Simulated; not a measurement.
# In2Sb4S8Br2, a composed functional: a self-consistent calculation at fixed positions

Program: an electronic-structure code (development build), plane waves with its own PAW datasets. The cell is strained, with displaced atoms. It was generated, and needn't be a real material.

## Input

Lengths are in Å, energies in eV and positions fractional. Keys for the starting density, mixing and convergence are left out.

```yaml
crystal:
  lattice:
    - [0.029538, 3.902405, -0.035843]
    - [10.033278, -1.874141, 0.033466]
    - [-4.395731, 2.011904, -10.472704]
  atoms:
    - { symbol: In, position: [0.278847, 0.099534, 0.4203] }
    - { symbol: In, position: [0.629161, 0.894238, 0.581531] }
    - { symbol: Sb, position: [0.955108, 0.310641, 0.209198] }
    - { symbol: Sb, position: [0.002927, 0.690566, 0.764245] }
    - { symbol: Sb, position: [0.690765, 0.316006, 0.900133] }
    - { symbol: Sb, position: [0.347336, 0.665689, 0.077027] }
    - { symbol: S, position: [0.229672, 0.055897, 0.642032] }
    - { symbol: S, position: [0.896358, 0.912243, 0.349578] }
    - { symbol: S, position: [0.295184, 0.555993, 0.861078] }
    - { symbol: S, position: [0.721558, 0.453779, 0.122414] }
    - { symbol: S, position: [0.100968, 0.163362, 0.961601] }
    - { symbol: S, position: [0.956255, 0.811948, 0.031856] }
    - { symbol: S, position: [0.452788, 0.142623, 0.255761] }
    - { symbol: S, position: [0.490884, 0.876904, 0.784325] }
    - { symbol: Br, position: [0.862273, 0.325926, 0.548498] }
    - { symbol: Br, position: [0.140241, 0.669274, 0.441188] }
kpoints:
  mp_grid: { grid: [5, 2, 2], shift: [0.5, 0.5, 0.0] }
magnetization:
  spin_polarized: false
scf:
  occupations: { method: fermi_dirac }
  lower_state_search: "off"
hamiltonian:
  pseudopotentials: { kind: paw }
  xc: { exchange: r2scan, correlation: pbesol }
basis:
  ecutwfc: 500
```

## Result

- Free energy: -50145.4699 eV per cell, -3134.0919 eV per atom (its zero depends on the PAW datasets)
- Energy extrapolated to zero smearing: -50145.4666 eV per cell
- Valence electrons: 148
- k-points at the start of the run: 10
- Spin: not polarised

Electrons near each atom are the smooth valence density's integral over a sphere (radii in Å: In 1.40, Sb 1.40, S 1.32, Br 1.40). The spheres may overlap, only waves up to 11 Å⁻¹ are summed, and the values aren't ionic charges.

| Atom | Electrons |
|---|---|
| In 1 | 11.84 |
| In 2 | 11.51 |
| Sb 3 | 12.91 |
| Sb 4 | 12.87 |
| Sb 5 | 12.85 |
| Sb 6 | 13.00 |
| S 7 | 5.46 |
| S 8 | 5.48 |
| S 9 | 5.48 |
| S 10 | 5.49 |
| S 11 | 5.21 |
| S 12 | 5.26 |
| S 13 | 5.60 |
| S 14 | 5.42 |
| Br 15 | 6.11 |
| Br 16 | 6.09 |

Long-wave Fourier components of the smooth valence density, as its integral over the cell times exp(-iG·r), in electrons:

| h k l | d, Å | Re | Im |
|---|---|---|---|
| 0 0 1 | 10.447 | 7.64 | 2.09 |
| 0 1 0 | 9.250 | 2.20 | 0.85 |
| 0 1 -1 | 8.848 | -10.9 | -1.52 |
| 0 1 1 | 5.880 | -46.3 | -0.21 |
| 0 1 -2 | 5.574 | -7.63 | -2.11 |
| 0 0 2 | 5.223 | 3.86 | 0.58 |
| 0 2 -1 | 5.016 | -13.5 | -0.78 |
| 0 2 0 | 4.625 | -23.5 | -1.30 |
| 0 2 -2 | 4.424 | -6.75 | -1.26 |
| 0 1 2 | 3.938 | 15.4 | 3.80 |
| 1 0 0 | 3.814 | 9.18 | -2.36 |
| 1 -1 1 | 3.806 | 2.93 | -1.07 |
| 0 1 -3 | 3.782 | -19.5 | 3.38 |
| 1 0 1 | 3.730 | -7.18 | -0.32 |

This state isn't known to be the ground state.
